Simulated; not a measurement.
# N4C4Eu4S4Ge, PBE: a self-consistent calculation at fixed positions

Program: an electronic-structure code (development build), plane waves with its own PAW datasets. The cell is a crystal's, with a point defect. It was generated, and needn't be a real material.

## Input

Lengths are in Å, energies in eV and positions fractional. Keys for the starting density, mixing and convergence are left out.

```yaml
crystal:
  lattice:
    - [4.409152, 0.012545, 0.031088]
    - [0.017413, 6.400192, 0.031404]
    - [0.102286, 0.074437, 14.471105]
  atoms:
    - { symbol: "N", position: [0.233115, 0.699314, 0.069569] }
    - { symbol: "N", position: [0.235248, 0.795801, 0.564856] }
    - { symbol: "N", position: [0.770696, 0.273895, 0.934591] }
    - { symbol: "N", position: [0.73825, 0.210326, 0.430539] }
    - { symbol: C, position: [0.232843, 0.8825, 0.110936] }
    - { symbol: C, position: [0.217906, 0.625475, 0.602922] }
    - { symbol: C, position: [0.76434, 0.104265, 0.889193] }
    - { symbol: C, position: [0.750242, 0.368952, 0.381673] }
    - { symbol: Eu, position: [0.250048, 0.953411, 0.390993] }
    - { symbol: Eu, position: [0.253302, 0.551918, 0.890149] }
    - { symbol: Eu, position: [0.7516, 0.049787, 0.607187] }
    - { symbol: Eu, position: [0.709782, 0.418436, 0.102166] }
    - { symbol: S, position: [0.234486, 0.109569, 0.193161] }
    - { symbol: S, position: [0.288402, 0.362716, 0.68336] }
    - { symbol: S, position: [0.767502, 0.883365, 0.820475] }
    - { symbol: S, position: [0.772501, 0.616894, 0.31427] }
    - { symbol: Ge, position: [0.289097, 0.036791, 0.782458] }
kpoints:
  mp_grid: { grid: [4, 3, 2], shift: [0.5, 0.0, 0.5] }
magnetization:
  spin_polarized: false
scf:
  occupations: { method: fermi_dirac }
  lower_state_search: "off"
hamiltonian:
  pseudopotentials: { kind: paw }
  xc: pbe
basis:
  ecutwfc: 420
```

## Result

- Free energy: -45481.5072 eV per cell, -2675.3828 eV per atom (its zero depends on the PAW datasets)
- Energy extrapolated to zero smearing: -45479.6800 eV per cell
- Valence electrons: 142
- k-points at the start of the run: 12
- Spin: not polarised

Electrons near each atom are the smooth valence density's integral over a sphere (radii in Å: N 1.02, C 1.06, Eu 1.40, S 1.32, Ge 1.40). The spheres may overlap, only waves up to 11 Å⁻¹ are summed, and the values aren't ionic charges.

| Atom | Electrons |
|---|---|
| N 1 | 5.00 |
| N 2 | 5.24 |
| N 3 | 5.12 |
| N 4 | 5.20 |
| C 5 | 4.06 |
| C 6 | 4.33 |
| C 7 | 4.39 |
| C 8 | 4.36 |
| Eu 9 | 14.71 |
| Eu 10 | 14.69 |
| Eu 11 | 14.71 |
| Eu 12 | 14.68 |
| S 13 | 5.31 |
| S 14 | 5.25 |
| S 15 | 5.64 |
| S 16 | 5.30 |
| Ge 17 | 12.95 |

Long-wave Fourier components of the smooth valence density, as its integral over the cell times exp(-iG·r), in electrons:

| h k l | d, Å | Re | Im |
|---|---|---|---|
| 0 0 1 | 14.470 | 2.91 | 13.2 |
| 0 0 2 | 7.235 | 2.16 | 6.11 |
| 0 1 0 | 6.400 | 15.1 | -6.14 |
| 0 1 1 | 5.875 | -28.2 | 9.25 |
| 0 1 -1 | 5.831 | -30.9 | -13.3 |
| 0 0 3 | 4.823 | -5.53 | -8.71 |
| 0 1 2 | 4.817 | -15.7 | 6.40 |
| 0 1 -2 | 4.770 | -6.47 | -2.04 |
| 1 0 0 | 4.409 | -3.38 | -11.8 |
| 1 0 1 | 4.234 | 8.24 | -3.45 |
| 1 0 -1 | 4.201 | -12.3 | -0.03 |
| 0 1 3 | 3.870 | -7.11 | -8.08 |
| 0 1 -3 | 3.833 | 2.40 | 7.46 |
| 1 0 2 | 3.789 | 18.4 | 12.3 |

This state isn't known to be the ground state.
